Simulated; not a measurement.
# W2O6, r2SCAN +U with spin-orbit coupling: a self-consistent calculation at fixed positions

Program: an electronic-structure code (development build), plane waves with its own PAW datasets. The cell matches entry 1521533 of the Crystallography Open Database, at 1.032 times its volume per atom.

## Input

Lengths are in Å, energies in eV and positions fractional. Keys for the starting density, mixing and convergence are left out.

```yaml
crystal:
  lattice:
    - [5.359548, 0.0, 0.0]
    - [0.0, 5.359548, 0.0]
    - [0.0, 0.0, 3.976684]
  atoms:
    - { symbol: W, position: [0.25, 0.25, 0.9336], spin: 1, spin_axis: [0.0, 0.0, 1.0] }
    - { symbol: W, position: [0.75, 0.75, 0.0664], spin: 1, spin_axis: [0.0, 0.0, 1.0] }
    - { symbol: O, position: [0.0, 0.0, 0.0] }
    - { symbol: O, position: [0.5, 0.0, 0.0] }
    - { symbol: O, position: [0.5, 0.5, 0.0] }
    - { symbol: O, position: [0.0, 0.5, 0.0] }
    - { symbol: O, position: [0.25, 0.25, 0.494] }
    - { symbol: O, position: [0.75, 0.75, 0.506] }
kpoints:
  mp_grid: { grid: [4, 4, 5], shift: [0.0, 0.0, 0.5] }
magnetization:
  noncollinear: true
  spin_orbit: true
scf:
  occupations: { method: fermi_dirac }
hamiltonian:
  pseudopotentials: { kind: paw_fr }
  xc: r2scan
  hubbard:
    projectors: all-electron-ortho-atomic
    sites: [{ species: W, l: d, u_eff: 2.44 }]
basis:
  ecutwfc: 500
```

## Result

- Free energy: -24154.6153 eV per cell, -3019.3269 eV per atom (its zero depends on the PAW datasets)
- Energy extrapolated to zero smearing: -24154.6148 eV per cell
- Valence electrons: 64
- k-points at the start of the run: 18
- Spin: spinor wavefunctions, with every site's spin moment under 0.01 μB

Electrons near each atom are the smooth valence density's integral over a sphere (radii in Å: W 1.40, O 0.95). The spheres may overlap, only waves up to 11 Å⁻¹ are summed, and the values aren't ionic charges.

| Atom | Electrons |
|---|---|
| W 1 | 13.44 |
| W 2 | 13.44 |
| O 3 | 5.83 |
| O 4 | 5.83 |
| O 5 | 5.83 |
| O 6 | 5.83 |
| O 7 | 5.82 |
| O 8 | 5.82 |

Eigenvalues of the Hubbard occupation matrices (spin and orbital together):

- W 1 5d: 0.31 0.31 0.34 0.34 0.35 0.35 0.38 0.38 0.39 0.39
- W 2 5d: 0.31 0.31 0.34 0.34 0.35 0.35 0.38 0.38 0.39 0.39

Long-wave Fourier components of the smooth valence density, as its integral over the cell times exp(-iG·r), in electrons:

| h k l | d, Å | Re | Im |
|---|---|---|---|
| 0 0 1 | 3.977 | 26.7 | 0.00 |
| 1 1 0 | 3.790 | -27.3 | 0.00 |
| 1 -1 0 | 3.790 | 27.3 | 0.00 |
| 0 1 1 | 3.194 | 5.84 | 0.00 |
| 0 1 -1 | 3.194 | -5.84 | 0.00 |
| 1 0 1 | 3.194 | 5.84 | 0.00 |
| 1 0 -1 | 3.194 | -5.84 | 0.00 |
| 1 1 1 | 2.744 | -3.14 | 0.00 |
| 1 1 -1 | 2.744 | -3.14 | 0.00 |
| 1 -1 1 | 2.744 | 3.14 | 0.00 |
| 1 -1 -1 | 2.744 | 3.14 | 0.00 |
| 0 2 0 | 2.680 | -3.94 | 0.00 |
| 2 0 0 | 2.680 | -3.94 | 0.00 |
| 0 2 1 | 2.222 | 12.1 | 0.00 |

This state isn't known to be the ground state.
